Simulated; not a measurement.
# ErBi, r2SCAN +U with spin-orbit coupling: a self-consistent calculation at fixed positions

Program: an electronic-structure code (development build), plane waves with its own PAW datasets. The cell is a known structure type with other elements put in, then strained and with its atoms displaced. It was generated, and needn't be a real material.

## Input

Lengths are in Å, energies in eV and positions fractional. Keys for the starting density, mixing and convergence are left out.

```yaml
crystal:
  lattice:
    - [-0.038156, 3.116407, 3.106899]
    - [3.036994, 0.019168, 3.049575]
    - [3.117347, 3.139436, -0.061185]
  atoms:
    - { symbol: Er, position: [0.996488, 0.990443, 0.011887] }
    - { symbol: Bi, position: [0.492253, 0.508855, 0.504834] }
kpoints:
  mp_grid: { grid: [5, 5, 5], shift: [0.0, 0.0, 0.5] }
magnetization:
  noncollinear: true
  spin_orbit: true
scf:
  occupations: { method: fermi_dirac }
hamiltonian:
  pseudopotentials: { kind: paw_fr }
  xc: r2scan
  hubbard:
    projectors: all-electron-ortho-atomic
    sites: [{ species: Er, l: f, u_eff: 5.04 }]
basis:
  ecutwfc: 500
```

## Result

- Free energy: -24453.4108 eV per cell, -12226.7054 eV per atom (its zero depends on the PAW datasets)
- Energy extrapolated to zero smearing: -24453.3721 eV per cell
- Valence electrons: 37
- k-points at the start of the run: 63
- Spin: spinor wavefunctions, with every site's spin moment under 0.01 μB

Electrons near each atom are the smooth valence density's integral over a sphere (radii in Å: Er 1.40, Bi 1.40). The spheres may overlap, only waves up to 11 Å⁻¹ are summed, and the values aren't ionic charges.

| Atom | Electrons |
|---|---|
| Er 1 | 20.05 |
| Bi 2 | 13.14 |

Eigenvalues of the Hubbard occupation matrices (spin and orbital together):

- Er 1 4f: 0.00 0.00 0.96 0.96 0.97 0.97 0.99 0.99 1.00 1.00 1.00 1.00 1.00 1.00

Long-wave Fourier components of the smooth valence density, as its integral over the cell times exp(-iG·r), in electrons:

| h k l | d, Å | Re | Im |
|---|---|---|---|
| 0 0 1 | 3.652 | 6.63 | -0.93 |
| 1 0 0 | 3.616 | 6.68 | -0.11 |
| 1 1 1 | 3.557 | 6.68 | 0.47 |
| 0 1 0 | 3.528 | 6.66 | 1.48 |
| 1 0 1 | 3.118 | 23.2 | -0.63 |
| 1 1 0 | 3.107 | 23.1 | 1.16 |
| 0 1 1 | 3.094 | 23.1 | -0.92 |
| 1 0 -1 | 2.236 | 16.8 | 1.54 |
| 1 1 2 | 2.211 | 16.6 | -1.12 |
| 0 1 -1 | 2.202 | 16.5 | 1.41 |
| 2 1 1 | 2.200 | 16.6 | 0.40 |
| 1 -1 0 | 2.182 | 16.4 | 0.10 |
| 1 2 1 | 2.152 | 16.1 | 0.30 |
| 1 1 -1 | 1.896 | 5.78 | 1.43 |

A later search on this cell and these settings reached a state 1702 meV per atom lower, so the state above isn't the ground state. An open f shell has many self-consistent states, and a run often ends in a higher one.
